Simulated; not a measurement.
# TiCs2Cl6, r2SCAN: a self-consistent calculation at fixed positions

Program: an electronic-structure code (development build), plane waves with its own PAW datasets. The cell is strained, with displaced atoms. It was generated, and needn't be a real material.

## Input

Lengths are in Å, energies in eV and positions fractional. Keys for the starting density, mixing and convergence are left out.

```yaml
crystal:
  lattice:
    - [0.044584, 5.076351, 5.179957]
    - [5.202775, 0.009858, 5.214683]
    - [5.133983, 5.042284, 0.07865]
  atoms:
    - { symbol: Ti, position: [0.017074, 0.992173, 0.010341] }
    - { symbol: Cs, position: [0.2014, 0.262563, 0.246235] }
    - { symbol: Cs, position: [0.694385, 0.76594, 0.74678] }
    - { symbol: Cl, position: [0.776727, 0.189793, 0.279629] }
    - { symbol: Cl, position: [0.247032, 0.775336, 0.200986] }
    - { symbol: Cl, position: [0.204494, 0.74949, 0.811319] }
    - { symbol: Cl, position: [0.770947, 0.267585, 0.758285] }
    - { symbol: Cl, position: [0.256258, 0.246166, 0.751252] }
    - { symbol: Cl, position: [0.761011, 0.744028, 0.254243] }
kpoints:
  mp_grid: { grid: [3, 3, 3], shift: [0.5, 0.5, 0.0] }
magnetization:
  spin_polarized: false
scf:
  occupations: { method: fermi_dirac }
  lower_state_search: "off"
hamiltonian:
  pseudopotentials: { kind: paw }
  xc: r2scan
basis:
  ecutwfc: 500
```

## Result

- Free energy: -20395.6430 eV per cell, -2266.1826 eV per atom (its zero depends on the PAW datasets)
- Energy extrapolated to zero smearing: -20395.6430 eV per cell
- Valence electrons: 72
- k-points at the start of the run: 14
- Spin: not polarised

Electrons near each atom are the smooth valence density's integral over a sphere (radii in Å: Ti 1.40, Cs 1.40, Cl 1.28). The spheres may overlap, only waves up to 11 Å⁻¹ are summed, and the values aren't ionic charges.

| Atom | Electrons |
|---|---|
| Ti 1 | 10.92 |
| Cs 2 | 6.70 |
| Cs 3 | 6.71 |
| Cl 4 | 6.23 |
| Cl 5 | 6.32 |
| Cl 6 | 6.26 |
| Cl 7 | 6.21 |
| Cl 8 | 6.20 |
| Cl 9 | 6.20 |

Long-wave Fourier components of the smooth valence density, as the integral over the cell of the density times exp(-iG·r), in electrons:

| h k l | d, Å | Re | Im |
|---|---|---|---|
| 1 1 1 | 5.961 | 13.7 | -1.30 |
| 0 1 0 | 5.946 | 12.6 | 0.76 |
| 1 0 0 | 5.894 | 13.4 | -0.90 |
| 0 0 1 | 5.841 | 13.1 | -0.64 |
| 1 1 0 | 5.157 | 8.53 | -2.47 |
| 0 1 1 | 5.145 | 9.37 | 1.73 |
| 1 0 1 | 5.054 | 9.52 | -9.69 |
| 1 2 1 | 3.683 | 7.40 | -2.13 |
| 2 1 1 | 3.625 | 6.26 | 4.72 |
| 1 -1 0 | 3.614 | 7.55 | 1.64 |
| 1 0 -1 | 3.603 | 7.74 | -1.94 |
| 1 1 2 | 3.597 | 8.30 | 2.45 |
| 0 1 -1 | 3.594 | 6.76 | 5.81 |
| 2 2 1 | 3.128 | 9.02 | -1.87 |

This state isn't known to be the ground state.
